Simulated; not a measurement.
# InSbC2H4Cl2F2, r2SCAN: a self-consistent calculation at fixed positions

Program: an electronic-structure code (development build), plane waves with its own PAW datasets. The cell is a stack of two films. It was generated, and needn't be a real material.

## Input

Lengths are in Å, energies in eV and positions fractional. Keys for the starting density, mixing and convergence are left out.

```yaml
crystal:
  lattice:
    - [3.408253, -0.074439, 0.03572]
    - [-0.120303, 6.009563, 0.032064]
    - [0.098927, 0.054947, 9.991113]
  atoms:
    - { symbol: In, position: [0.620846, 0.331082, 0.098939] }
    - { symbol: Sb, position: [0.62048, 0.763133, 0.159227] }
    - { symbol: C, position: [0.246043, 0.645122, 0.77227] }
    - { symbol: C, position: [0.743695, 0.120139, 0.50524] }
    - { symbol: H, position: [0.002045, 0.615051, 0.746621] }
    - { symbol: H, position: [0.472646, 0.148004, 0.54459] }
    - { symbol: H, position: [0.317823, 0.836082, 0.823408] }
    - { symbol: H, position: [0.759295, 0.928192, 0.460789] }
    - { symbol: Cl, position: [0.372731, 0.379559, 0.885299] }
    - { symbol: Cl, position: [0.861386, 0.371909, 0.387388] }
    - { symbol: F, position: [0.405102, 0.634462, 0.653743] }
    - { symbol: F, position: [0.92079, 0.110567, 0.635494] }
kpoints:
  mp_grid: { grid: [5, 3, 2], shift: [0.0, 0.5, 0.5] }
magnetization:
  spin_polarized: false
scf:
  occupations: { method: fermi_dirac }
  lower_state_search: "off"
hamiltonian:
  pseudopotentials: { kind: paw }
  xc: r2scan
basis:
  ecutwfc: 500
```

## Result

- Free energy: -16459.4371 eV per cell, -1371.6198 eV per atom (its zero depends on the PAW datasets)
- Energy extrapolated to zero smearing: -16459.3921 eV per cell
- Valence electrons: 68
- k-points at the start of the run: 15
- Spin: not polarised

Electrons near each atom are the smooth valence density's integral over a sphere (radii in Å: In 1.40, Sb 1.40, C 1.06, H 0.66, Cl 1.28, F 0.96). The spheres may overlap, only waves up to 11 Å⁻¹ are summed, and the values aren't ionic charges.

| Atom | Electrons |
|---|---|
| In 1 | 11.52 |
| Sb 2 | 12.99 |
| C 3 | 4.92 |
| C 4 | 4.31 |
| H 5 | 1.21 |
| H 6 | 0.99 |
| H 7 | 0.67 |
| H 8 | 0.70 |
| Cl 9 | 6.32 |
| Cl 10 | 6.21 |
| F 11 | 6.93 |
| F 12 | 6.78 |

Long-wave Fourier components of the smooth valence density, as its integral over the cell times exp(-iG·r), in electrons:

| h k l | d, Å | Re | Im |
|---|---|---|---|
| 0 0 1 | 9.989 | 4.44 | -2.58 |
| 0 1 0 | 6.005 | -10.4 | -2.99 |
| 0 1 1 | 5.173 | -7.41 | 2.52 |
| 0 1 -1 | 5.121 | -8.73 | 2.47 |
| 0 0 2 | 4.995 | -3.00 | -21.0 |
| 0 1 2 | 3.862 | 10.0 | -18.0 |
| 0 1 -2 | 3.818 | -4.20 | -9.66 |
| 1 0 0 | 3.405 | -13.4 | 12.2 |
| 0 0 3 | 3.330 | -6.68 | -7.56 |
| 1 0 1 | 3.244 | 3.69 | 6.54 |
| 1 0 -1 | 3.203 | -27.9 | -5.76 |
| 1 -1 0 | 3.017 | 1.94 | 12.2 |
| 0 2 0 | 3.003 | -12.6 | -0.50 |
| 0 1 3 | 2.926 | -2.91 | 1.17 |

This state isn't known to be the ground state.
